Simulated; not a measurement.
# O6Cd2Si2, a composed functional: a self-consistent calculation at fixed positions

Program: an electronic-structure code (development build), plane waves with its own PAW datasets. The cell is a known structure type with other elements put in, at an estimated volume. It was generated, and needn't be a real material.

## Input

Lengths are in Å, energies in eV and positions fractional. Keys for the starting density, mixing and convergence are left out.

```yaml
crystal:
  lattice:
    - [2.486629, 4.306967, 0.0]
    - [-2.486629, 4.306967, 0.0]
    - [0.0, -2.871308, 4.854778]
  atoms:
    - { symbol: O, position: [0.5621, 0.9638, 0.7149] }
    - { symbol: O, position: [0.189, 0.5621, 0.7149] }
    - { symbol: O, position: [0.9638, 0.189, 0.7149] }
    - { symbol: O, position: [0.4379, 0.0362, 0.2851] }
    - { symbol: O, position: [0.811, 0.4379, 0.2851] }
    - { symbol: O, position: [0.0362, 0.811, 0.2851] }
    - { symbol: Cd, position: [0.36694, 0.36694, 0.10082] }
    - { symbol: Cd, position: [0.63306, 0.63306, 0.89918] }
    - { symbol: Si, position: [0.15927, 0.15927, 0.47781] }
    - { symbol: Si, position: [0.84073, 0.84073, 0.52219] }
kpoints:
  mp_grid: { grid: [3, 3, 2], shift: [0, 0, 0] }
magnetization:
  spin_polarized: false
scf:
  occupations: { method: fermi_dirac, width: 0.0607 }
hamiltonian:
  pseudopotentials: { kind: paw }
  xc: { preset: r2scan0, exx: 0.329 }
basis:
  ecutwfc: 500
```

## Result

The hybrid ran on the mesh above. Its free energy and density were then corrected to a 4×4×4 mesh, by adding the change that an r2SCAN run showed between the two meshes.

- Free energy: -21227.8069 eV per cell, -2122.7807 eV per atom (its zero depends on the PAW datasets)
- Valence electrons: 84
- k-points at the start of the run: 10
- Spin: not polarised

Electrons near each atom are the smooth valence density's integral over a sphere (radii in Å: O 0.95, Cd 1.40, Si 1.40). The spheres may overlap, only waves up to 11 Å⁻¹ are summed, and the values aren't ionic charges.

| Atom | Electrons |
|---|---|
| O 1 | 5.87 |
| O 2 | 5.87 |
| O 3 | 5.87 |
| O 4 | 5.87 |
| O 5 | 5.87 |
| O 6 | 5.87 |
| Cd 7 | 18.88 |
| Cd 8 | 18.88 |
| Si 9 | 5.21 |
| Si 10 | 5.21 |

Long-wave Fourier components of the smooth valence density, as the integral over the cell of the density times exp(-iG·r), in electrons:

| h k l | d, Å | Re | Im |
|---|---|---|---|
| 0 0 1 | 4.855 | 15.6 | 0.00 |
| 1 0 0 | 4.130 | -14.9 | 0.00 |
| 0 1 0 | 4.130 | -14.9 | 0.00 |
| 1 1 -1 | 4.130 | -14.9 | 0.00 |
| 1 0 -1 | 3.707 | -8.34 | 0.00 |
| 1 1 0 | 3.707 | -8.34 | 0.00 |
| 0 1 -1 | 3.707 | -8.34 | 0.00 |
| 1 0 1 | 2.781 | -24.0 | 0.00 |
| 0 1 1 | 2.781 | -24.0 | 0.00 |
| 1 1 -2 | 2.781 | -24.0 | 0.00 |
| 1 -1 0 | 2.487 | 13.5 | 0.00 |
| 2 1 -1 | 2.487 | 13.5 | 0.00 |
| 1 2 -1 | 2.487 | 13.5 | 0.00 |
| 0 0 2 | 2.427 | -13.3 | 0.00 |

This state isn't known to be the ground state.
